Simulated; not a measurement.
# CeIn3, a composed functional: a self-consistent calculation at fixed positions

Program: an electronic-structure code (development build), plane waves with its own PAW datasets. The cell matches entry 2100455 of the Crystallography Open Database, at 1.035 times its volume per atom.

## Input

Lengths are in Å, energies in eV and positions fractional. Keys for the starting density, mixing and convergence are left out.

```yaml
crystal:
  lattice:
    - [4.74482036, 0.0, 0.0]
    - [0.0, 4.74482036, 0.0]
    - [0.0, 0.0, 4.74482036]
  atoms:
    - { symbol: Ce, position: [0.0, 0.0, 0.0] }
    - { symbol: In, position: [0.0, 0.5, 0.5] }
    - { symbol: In, position: [0.5, 0.0, 0.5] }
    - { symbol: In, position: [0.5, 0.5, 0.0] }
kpoints:
  mp_grid: { grid: [4, 4, 4], shift: [0.5, 0.5, 0.5] }
magnetization:
  spin_polarized: false
scf:
  occupations: { method: gaussian, width: 0.2412 }
  lower_state_search: "off"
hamiltonian:
  pseudopotentials: { kind: paw }
  xc:
    exchange: { pbe: { weight: 1.0, kappa: 1.014, mu: 0.2115 } }
    correlation: pbe
basis:
  ecutwfc: 420
```

## Result

- Free energy: -23356.1928 eV per cell, -5839.0482 eV per atom (its zero depends on the PAW datasets)
- Energy extrapolated to zero smearing: -23356.0940 eV per cell
- Valence electrons: 51
- k-points at the start of the run: 4
- Spin: not polarised

Electrons near each atom are the smooth valence density's integral over a sphere (radii in Å: Ce 1.40, In 1.40). The spheres may overlap, only waves up to 11 Å⁻¹ are summed, and the values aren't ionic charges.

| Atom | Electrons |
|---|---|
| Ce 1 | 9.34 |
| In 2 | 11.44 |
| In 3 | 11.44 |
| In 4 | 11.44 |

Long-wave Fourier components of the smooth valence density, as its integral over the cell times exp(-iG·r), in electrons:

| h k l | d, Å | Re | Im |
|---|---|---|---|
| 0 0 1 | 4.745 | -2.26 | 0.00 |
| 0 1 0 | 4.745 | -2.26 | 0.00 |
| 1 0 0 | 4.745 | -2.26 | 0.00 |
| 0 1 1 | 3.355 | -2.95 | 0.00 |
| 0 1 -1 | 3.355 | -2.95 | 0.00 |
| 1 0 1 | 3.355 | -2.95 | 0.00 |
| 1 0 -1 | 3.355 | -2.95 | 0.00 |
| 1 1 0 | 3.355 | -2.95 | 0.00 |
| 1 -1 0 | 3.355 | -2.95 | 0.00 |
| 1 1 1 | 2.739 | 24.5 | 0.00 |
| 1 1 -1 | 2.739 | 24.5 | 0.00 |
| 1 -1 1 | 2.739 | 24.5 | 0.00 |
| 1 -1 -1 | 2.739 | 24.5 | 0.00 |
| 0 0 2 | 2.372 | 20.5 | 0.00 |

This state isn't known to be the ground state.
